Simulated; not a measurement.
# Mn2F6, PBE +U: a self-consistent calculation at fixed positions

Program: an electronic-structure code (development build), plane waves with its own PAW datasets. The cell is a known structure type with other elements put in, at an estimated volume. It was generated, and needn't be a real material.

## Input

Lengths are in Å, energies in eV and positions fractional. Keys for the starting density, mixing and convergence are left out.

```yaml
crystal:
  lattice:
    - [3.86082942, 0.0, 0.0]
    - [0.0, 3.86082942, 0.0]
    - [0.0, 0.0, 7.72165885]
  atoms:
    - { symbol: Mn, position: [0.0, 0.0, 0.0], spin: 4.0 }
    - { symbol: Mn, position: [0.0, 0.0, 0.5], spin: 4.0 }
    - { symbol: F, position: [0.5, 0.0, 0.0] }
    - { symbol: F, position: [0.5, 0.0, 0.5] }
    - { symbol: F, position: [0.0, 0.5, 0.0] }
    - { symbol: F, position: [0.0, 0.5, 0.5] }
    - { symbol: F, position: [0.0, 0.0, 0.25] }
    - { symbol: F, position: [0.0, 0.0, 0.75] }
kpoints:
  mp_grid: { grid: [5, 5, 3], shift: [0.0, 0.0, 0.0] }
magnetization:
  spin_polarized: true
scf:
  occupations: { method: fermi_dirac }
hamiltonian:
  pseudopotentials: { kind: paw }
  xc: pbe
  hubbard:
    projectors: all-electron-ortho-atomic
    sites: [{ species: Mn, l: d, u_eff: 3.15 }]
basis:
  ecutwfc: 420
```

## Result

- Free energy: -12647.9622 eV per cell, -1580.9953 eV per atom (its zero depends on the PAW datasets)
- Energy extrapolated to zero smearing: -12647.9430 eV per cell
- Valence electrons: 72
- k-points at the start of the run: 12
- Spin: collinear
- Total spin moment of the cell: about 8.0 μB

Electrons near each atom are the smooth valence density's integral over a sphere (radii in Å: Mn 1.40, F 0.96). The spheres may overlap, only waves up to 11 Å⁻¹ are summed, and the values aren't ionic charges. The spin moments are the program's own, from other spheres that don't overlap.

| Atom | Electrons | Spin moment, μB |
|---|---|---|
| Mn 1 | 14.97 | 3.46 |
| Mn 2 | 14.97 | 3.46 |
| F 3 | 6.74 | 0.00 |
| F 4 | 6.74 | 0.00 |
| F 5 | 6.74 | 0.00 |
| F 6 | 6.74 | 0.00 |
| F 7 | 6.74 | 0.00 |
| F 8 | 6.74 | 0.00 |

Long-wave Fourier components of the smooth valence density, as the integral over the cell of the density times exp(-iG·r), in electrons:

| h k l | d, Å | Re | Im |
|---|---|---|---|
| 0 0 2 | 3.861 | 34.9 | 0.00 |
| 0 1 0 | 3.861 | 34.9 | 0.00 |
| 1 0 0 | 3.861 | 34.9 | 0.00 |
| 0 1 2 | 2.730 | 8.74 | 0.00 |
| 0 1 -2 | 2.730 | 8.74 | 0.00 |
| 1 0 2 | 2.730 | 8.74 | 0.00 |
| 1 0 -2 | 2.730 | 8.74 | 0.00 |
| 1 1 0 | 2.730 | 8.74 | 0.00 |
| 1 -1 0 | 2.730 | 8.74 | 0.00 |
| 1 1 2 | 2.229 | -10.0 | 0.00 |
| 1 1 -2 | 2.229 | -10.0 | 0.00 |
| 1 -1 2 | 2.229 | -10.0 | 0.00 |
| 1 -1 -2 | 2.229 | -10.0 | 0.00 |
| 0 0 4 | 1.930 | 37.5 | 0.00 |

This state isn't known to be the ground state.
